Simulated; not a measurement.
# Li4F7Rb4As, r2SCAN: a self-consistent calculation at fixed positions

Program: an electronic-structure code (development build), plane waves with its own PAW datasets. The cell is a crystal's, with a point defect. It was generated, and needn't be a real material.

## Input

Lengths are in Å, energies in eV and positions fractional. Keys for the starting density, mixing and convergence are left out.

```yaml
crystal:
  lattice:
    - [6.078353, 0.025063, 0.090691]
    - [3.015188, -5.796922, -0.067737]
    - [0.579577, -0.155811, -7.97867]
  atoms:
    - { symbol: Li, position: [0.377713, 0.607695, 0.666836] }
    - { symbol: Li, position: [0.99303, 0.598781, 0.845279] }
    - { symbol: Li, position: [0.571576, 0.390642, 0.367987] }
    - { symbol: Li, position: [0.02665, 0.377903, 0.154247] }
    - { symbol: F, position: [0.689797, 0.66036, 0.754173] }
    - { symbol: F, position: [0.279108, 0.382981, 0.252091] }
    - { symbol: Rb, position: [0.657547, 0.17272, 0.923032] }
    - { symbol: Rb, position: [0.14586, 0.177226, 0.582452] }
    - { symbol: Rb, position: [0.34183, 0.81857, 0.095926] }
    - { symbol: Rb, position: [0.854524, 0.749625, 0.459633] }
    - { symbol: F, position: [0.084991, 0.816407, 0.733252] }
    - { symbol: F, position: [0.871396, 0.248743, 0.247546] }
    - { symbol: F, position: [0.563125, 0.282048, 0.573735] }
    - { symbol: As, position: [0.157502, 0.284765, 0.920904] }
    - { symbol: F, position: [0.439207, 0.685044, 0.442574] }
    - { symbol: F, position: [0.858883, 0.760888, 0.112839] }
kpoints:
  mp_grid: { grid: [4, 3, 3], shift: [0.0, 0.5, 0.5] }
magnetization:
  spin_polarized: false
scf:
  occupations: { method: fermi_dirac }
  lower_state_search: "off"
hamiltonian:
  pseudopotentials: { kind: paw }
  xc: r2scan
basis:
  ecutwfc: 500
```

## Result

- Free energy: -24480.4739 eV per cell, -1530.0296 eV per atom (its zero depends on the PAW datasets)
- Energy extrapolated to zero smearing: -24480.3595 eV per cell
- Valence electrons: 112
- k-points at the start of the run: 19
- Spin: not polarised

Electrons near each atom are the smooth valence density's integral over a sphere (radii in Å: Li 1.40, F 0.96, Rb 1.40, As 1.40). The spheres may overlap, only waves up to 11 Å⁻¹ are summed, and the values aren't ionic charges.

| Atom | Electrons |
|---|---|
| Li 1 | 3.71 |
| Li 2 | 4.13 |
| Li 3 | 4.18 |
| Li 4 | 4.96 |
| F 5 | 6.70 |
| F 6 | 6.71 |
| Rb 7 | 7.50 |
| Rb 8 | 7.49 |
| Rb 9 | 7.48 |
| Rb 10 | 7.48 |
| F 11 | 6.75 |
| F 12 | 6.75 |
| F 13 | 6.73 |
| As 14 | 14.19 |
| F 15 | 6.74 |
| F 16 | 6.69 |

Long-wave Fourier components of the smooth valence density, as its integral over the cell times exp(-iG·r), in electrons:

| h k l | d, Å | Re | Im |
|---|---|---|---|
| 0 0 1 | 7.982 | 3.38 | 4.25 |
| 0 1 0 | 5.806 | -10.6 | -5.52 |
| 1 0 0 | 5.402 | 7.54 | -5.59 |
| 1 1 0 | 5.355 | -6.59 | -0.64 |
| 0 1 1 | 4.785 | 2.04 | -4.09 |
| 0 1 -1 | 4.610 | 5.55 | -11.0 |
| 1 1 1 | 4.596 | -14.5 | -3.35 |
| 1 0 1 | 4.545 | 13.7 | -3.70 |
| 1 0 -1 | 4.406 | 10.0 | -6.01 |
| 1 1 -1 | 4.311 | -14.4 | 2.03 |
| 0 0 2 | 3.991 | 1.05 | -0.61 |
| 0 1 2 | 3.351 | 15.2 | -9.95 |
| 1 1 2 | 3.311 | -5.42 | -6.06 |
| 1 -1 0 | 3.279 | 14.2 | 4.03 |

This state isn't known to be the ground state.
